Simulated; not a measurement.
# GeBaP2O8, PBE: a self-consistent calculation at fixed positions

Program: an electronic-structure code (development build), plane waves with its own PAW datasets. The cell is a slab in vacuum. It was generated, and needn't be a real material.

## Input

Lengths are in Å, energies in eV and positions fractional. Keys for the starting density, mixing and convergence are left out.

```yaml
crystal:
  lattice:
    - [4.725494, 0.0, 0.0]
    - [-2.299515, 9.007456, 0.0]
    - [0.0, 0.0, 10.77892]
  atoms:
    - { symbol: Ge, position: [0.842208, 0.087411, 0.118982] }
    - { symbol: Ba, position: [0.598151, 0.717127, 0.281863] }
    - { symbol: P, position: [0.335585, 0.036262, 0.305928] }
    - { symbol: P, position: [0.891849, 0.38521, 0.264982] }
    - { symbol: O, position: [0.180933, 0.11463, 0.208034] }
    - { symbol: O, position: [0.496844, 0.061917, 0.023872] }
    - { symbol: O, position: [0.610384, 0.626132, 0.019566] }
    - { symbol: O, position: [0.067762, 0.557018, 0.21904] }
    - { symbol: O, position: [0.835172, 0.884632, 0.0851] }
    - { symbol: O, position: [0.600755, 0.41405, 0.319292] }
    - { symbol: O, position: [0.829811, 0.286345, 0.154218] }
    - { symbol: O, position: [0.604951, 0.021545, 0.254609] }
kpoints:
  mp_grid: { grid: [4, 2, 1], shift: [0.5, 0.0, 0.0] }
magnetization:
  spin_polarized: false
scf:
  occupations: { method: fermi_dirac }
  lower_state_search: "off"
hamiltonian:
  pseudopotentials: { kind: paw }
  xc: pbe
basis:
  ecutwfc: 420
```

## Result

- Free energy: -16284.8820 eV per cell, -1357.0735 eV per atom (its zero depends on the PAW datasets)
- Energy extrapolated to zero smearing: -16284.6404 eV per cell
- Valence electrons: 82
- k-points at the start of the run: 4
- Spin: not polarised

Electrons near each atom are the smooth valence density's integral over a sphere (radii in Å: Ge 1.40, Ba 1.40, P 1.39, O 0.95). The spheres may overlap, only waves up to 11 Å⁻¹ are summed, and the values aren't ionic charges.

| Atom | Electrons |
|---|---|
| Ge 1 | 14.13 |
| Ba 2 | 7.32 |
| P 3 | 7.29 |
| P 4 | 7.65 |
| O 5 | 5.88 |
| O 6 | 5.40 |
| O 7 | 5.13 |
| O 8 | 5.65 |
| O 9 | 5.43 |
| O 10 | 5.73 |
| O 11 | 5.92 |
| O 12 | 6.05 |

Long-wave Fourier components of the smooth valence density, as its integral over the cell times exp(-iG·r), in electrons:

| h k l | d, Å | Re | Im |
|---|---|---|---|
| 0 0 1 | 10.779 | 26.6 | -58.5 |
| 0 1 0 | 9.008 | 14.3 | -7.80 |
| 0 1 1 | 6.912 | 5.38 | -10.5 |
| 0 1 -1 | 6.912 | 21.5 | 4.95 |
| 0 0 2 | 5.389 | -18.8 | -19.6 |
| 0 1 2 | 4.625 | -3.36 | -9.33 |
| 0 1 -2 | 4.625 | 11.9 | 20.6 |
| 1 0 0 | 4.579 | -3.49 | 24.1 |
| 1 -1 0 | 4.563 | -1.87 | 9.81 |
| 0 2 0 | 4.504 | 15.0 | -17.4 |
| 1 0 1 | 4.214 | 18.1 | 11.9 |
| 1 0 -1 | 4.214 | -11.0 | 14.9 |
| 1 -1 1 | 4.202 | 8.19 | 14.4 |
| 1 -1 -1 | 4.202 | -5.90 | 6.25 |

This state isn't known to be the ground state.
